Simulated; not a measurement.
# H3Al6, r2SCAN: a self-consistent calculation at fixed positions

Program: an electronic-structure code (development build), plane waves with its own PAW datasets. The cell is a known structure type with other elements put in, at an estimated volume. It was generated, and needn't be a real material.

## Input

Lengths are in Å, energies in eV and positions fractional. Keys for the starting density, mixing and convergence are left out.

```yaml
crystal:
  lattice:
    - [4.335067, 0.0, 0.0]
    - [-2.167534, 3.754282, 0.0]
    - [0.0, 0.0, 6.03858]
  atoms:
    - { symbol: H, position: [0.5, 0.5, 0.1667] }
    - { symbol: H, position: [0.0, 0.5, 0.83337] }
    - { symbol: H, position: [0.5, 0.0, 0.50003] }
    - { symbol: Al, position: [0.8382, 0.1618, 0.1667] }
    - { symbol: Al, position: [0.6764, 0.8382, 0.83337] }
    - { symbol: Al, position: [0.8382, 0.6764, 0.50003] }
    - { symbol: Al, position: [0.1618, 0.8382, 0.1667] }
    - { symbol: Al, position: [0.3236, 0.1618, 0.83337] }
    - { symbol: Al, position: [0.1618, 0.3236, 0.50003] }
kpoints:
  mp_grid: { grid: [5, 5, 3], shift: [0.0, 0.0, 0.0] }
magnetization:
  spin_polarized: false
scf:
  occupations: { method: gaussian, width: 0.1784 }
  lower_state_search: "off"
hamiltonian:
  pseudopotentials: { kind: paw }
  xc: r2scan
basis:
  ecutwfc: 500
```

## Result

- Free energy: -3282.9543 eV per cell, -364.7727 eV per atom (its zero depends on the PAW datasets)
- Energy extrapolated to zero smearing: -3282.9205 eV per cell
- Valence electrons: 21
- k-points at the start of the run: 10
- Spin: not polarised

Electrons near each atom are the smooth valence density's integral over a sphere (radii in Å: H 0.66, Al 1.40). The spheres may overlap, only waves up to 11 Å⁻¹ are summed, and the values aren't ionic charges.

| Atom | Electrons |
|---|---|
| H 1 | 0.56 |
| H 2 | 0.56 |
| H 3 | 0.56 |
| Al 4 | 2.53 |
| Al 5 | 2.53 |
| Al 6 | 2.53 |
| Al 7 | 2.53 |
| Al 8 | 2.53 |
| Al 9 | 2.53 |

Long-wave Fourier components of the smooth valence density, as its integral over the cell times exp(-iG·r), in electrons:

| h k l | d, Å | Re | Im |
|---|---|---|---|
| 0 1 0 | 3.754 | 0.60 | 0.00 |
| 1 0 0 | 3.754 | 0.60 | 0.00 |
| 1 -1 0 | 3.754 | 0.60 | 0.00 |
| 0 1 1 | 3.188 | -0.05 | 0.00 |
| 0 1 -1 | 3.188 | -0.05 | 0.00 |
| 1 0 1 | 3.188 | 0.03 | 0.05 |
| 1 0 -1 | 3.188 | 0.03 | -0.05 |
| 1 -1 1 | 3.188 | 0.03 | -0.05 |
| 1 -1 -1 | 3.188 | 0.03 | 0.05 |
| 0 1 2 | 2.353 | 1.11 | 0.00 |
| 0 1 -2 | 2.353 | 1.11 | 0.00 |
| 1 0 2 | 2.353 | -0.56 | 0.97 |
| 1 0 -2 | 2.353 | -0.56 | -0.97 |
| 1 -1 2 | 2.353 | -0.56 | -0.96 |

This state isn't known to be the ground state.
